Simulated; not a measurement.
# Cu2Se4, a composed functional: a self-consistent calculation at fixed positions

Program: an electronic-structure code (development build), plane waves with its own PAW datasets. The cell is disordered. It was generated, and needn't be a real material.

## Input

Lengths are in Å, energies in eV and positions fractional. Keys for the starting density, mixing and convergence are left out.

```yaml
crystal:
  lattice:
    - [5.149264, -0.428491, 0.779861]
    - [0.612548, 5.423138, -0.123419]
    - [0.683066, -0.074686, 4.382397]
  atoms:
    - { symbol: Cu, position: [0.918818, 0.739514, 0.321626] }
    - { symbol: Cu, position: [0.070828, 0.074083, 0.739528] }
    - { symbol: Se, position: [0.692418, 0.516882, 0.896177] }
    - { symbol: Se, position: [0.301098, 0.577147, 0.610214] }
    - { symbol: Se, position: [0.488037, 0.039023, 0.004714] }
    - { symbol: Se, position: [0.768098, 0.240237, 0.362162] }
kpoints:
  mp_grid: { grid: [4, 4, 4], shift: [0.0, 0.5, 0.5] }
magnetization:
  spin_polarized: false
scf:
  occupations: { method: cold, width: 0.1235 }
  lower_state_search: "off"
hamiltonian:
  pseudopotentials: { kind: paw }
  xc: { exchange: slater, correlation: lda }
basis:
  ecutwfc: 420
```

## Result

- Free energy: -34640.8471 eV per cell, -5773.4745 eV per atom (its zero depends on the PAW datasets)
- Energy extrapolated to zero smearing: -34640.8453 eV per cell
- Valence electrons: 102
- k-points at the start of the run: 32
- Spin: not polarised

Electrons near each atom are the smooth valence density's integral over a sphere (radii in Å: Cu 1.40, Se 1.40). The spheres may overlap, only waves up to 11 Å⁻¹ are summed, and the values aren't ionic charges.

| Atom | Electrons |
|---|---|
| Cu 1 | 18.11 |
| Cu 2 | 18.09 |
| Se 3 | 14.81 |
| Se 4 | 14.75 |
| Se 5 | 14.74 |
| Se 6 | 14.84 |

Long-wave Fourier components of the smooth valence density, as its integral over the cell times exp(-iG·r), in electrons:

| h k l | d, Å | Re | Im |
|---|---|---|---|
| 0 1 0 | 5.455 | 2.53 | 0.19 |
| 1 0 0 | 4.981 | 9.06 | 13.2 |
| 0 0 1 | 4.229 | -3.39 | 7.43 |
| 1 0 1 | 3.846 | 2.96 | 2.37 |
| 1 1 0 | 3.742 | 13.1 | -1.08 |
| 1 -1 0 | 3.618 | 2.55 | -14.3 |
| 0 1 -1 | 3.393 | 1.66 | -4.78 |
| 0 1 1 | 3.293 | 16.4 | -4.51 |
| 1 -1 1 | 3.146 | -13.8 | 4.31 |
| 1 1 1 | 3.140 | 4.79 | -1.82 |
| 1 0 -1 | 2.830 | -38.2 | 8.50 |
| 0 2 0 | 2.727 | 9.05 | -29.4 |
| 1 1 -1 | 2.554 | -38.2 | -28.4 |
| 2 0 1 | 2.501 | 34.3 | -14.0 |

This state isn't known to be the ground state.
